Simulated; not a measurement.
# Pr2Se6Ta2, PBE: a self-consistent calculation at fixed positions

Program: an electronic-structure code (development build), plane waves with its own PAW datasets. The cell is a known structure type with other elements put in, at an estimated volume. It was generated, and needn't be a real material.

## Input

Lengths are in Å, energies in eV and positions fractional. Keys for the starting density, mixing and convergence are left out.

```yaml
crystal:
  lattice:
    - [3.948324, 0.0, 0.0]
    - [1.974162, -6.417796, 0.0]
    - [0.0, 0.0, -9.70364]
  atoms:
    - { symbol: Pr, position: [0.74829, 0.50342, 0.75] }
    - { symbol: Pr, position: [0.25171, 0.49658, 0.25] }
    - { symbol: Se, position: [0.35599, 0.28802, 0.93736] }
    - { symbol: Se, position: [0.64401, 0.71198, 0.43736] }
    - { symbol: Se, position: [0.64401, 0.71198, 0.06264] }
    - { symbol: Se, position: [0.35599, 0.28802, 0.56264] }
    - { symbol: Ta, position: [0.0, 0.0, 0.0] }
    - { symbol: Ta, position: [0.0, 0.0, 0.5] }
    - { symbol: Se, position: [0.08671, 0.82658, 0.75] }
    - { symbol: Se, position: [0.91329, 0.17342, 0.25] }
kpoints:
  mp_grid: { grid: [5, 3, 2], shift: [0.5, 0.0, 0.0] }
magnetization:
  spin_polarized: false
scf:
  occupations: { method: fermi_dirac, width: 0.1487 }
  lower_state_search: "off"
hamiltonian:
  pseudopotentials: { kind: paw }
  xc: pbe
basis:
  ecutwfc: 420
```

## Result

- Free energy: -66558.4942 eV per cell, -6655.8494 eV per atom (its zero depends on the PAW datasets)
- Energy extrapolated to zero smearing: -66557.5173 eV per cell
- Valence electrons: 148
- k-points at the start of the run: 16
- Spin: not polarised

Electrons near each atom are the smooth valence density's integral over a sphere (radii in Å: Pr 1.40, Se 1.40, Ta 1.40). The spheres may overlap, only waves up to 11 Å⁻¹ are summed, and the values aren't ionic charges.

| Atom | Electrons |
|---|---|
| Pr 1 | 10.43 |
| Pr 2 | 10.43 |
| Se 3 | 15.08 |
| Se 4 | 15.08 |
| Se 5 | 15.08 |
| Se 6 | 15.08 |
| Ta 7 | 10.90 |
| Ta 8 | 10.90 |
| Se 9 | 15.19 |
| Se 10 | 15.19 |

Long-wave Fourier components of the smooth valence density, as its integral over the cell times exp(-iG·r), in electrons:

| h k l | d, Å | Re | Im |
|---|---|---|---|
| 0 1 0 | 6.418 | 0.63 | 0.00 |
| 0 1 1 | 5.353 | -4.36 | 0.00 |
| 0 1 -1 | 5.353 | 4.36 | 0.00 |
| 0 0 2 | 4.852 | 12.3 | 0.00 |
| 0 1 2 | 3.870 | 11.6 | 0.00 |
| 0 1 -2 | 3.870 | 11.6 | 0.00 |
| 1 0 0 | 3.774 | 6.64 | 0.00 |
| 1 1 0 | 3.774 | 6.64 | 0.00 |
| 1 0 1 | 3.517 | 13.3 | 0.00 |
| 1 0 -1 | 3.517 | -13.3 | 0.00 |
| 1 1 1 | 3.517 | -13.3 | 0.00 |
| 1 1 -1 | 3.517 | 13.3 | 0.00 |
| 0 2 0 | 3.209 | -27.2 | 0.00 |
| 0 2 1 | 3.047 | -25.2 | 0.00 |

This state isn't known to be the ground state.
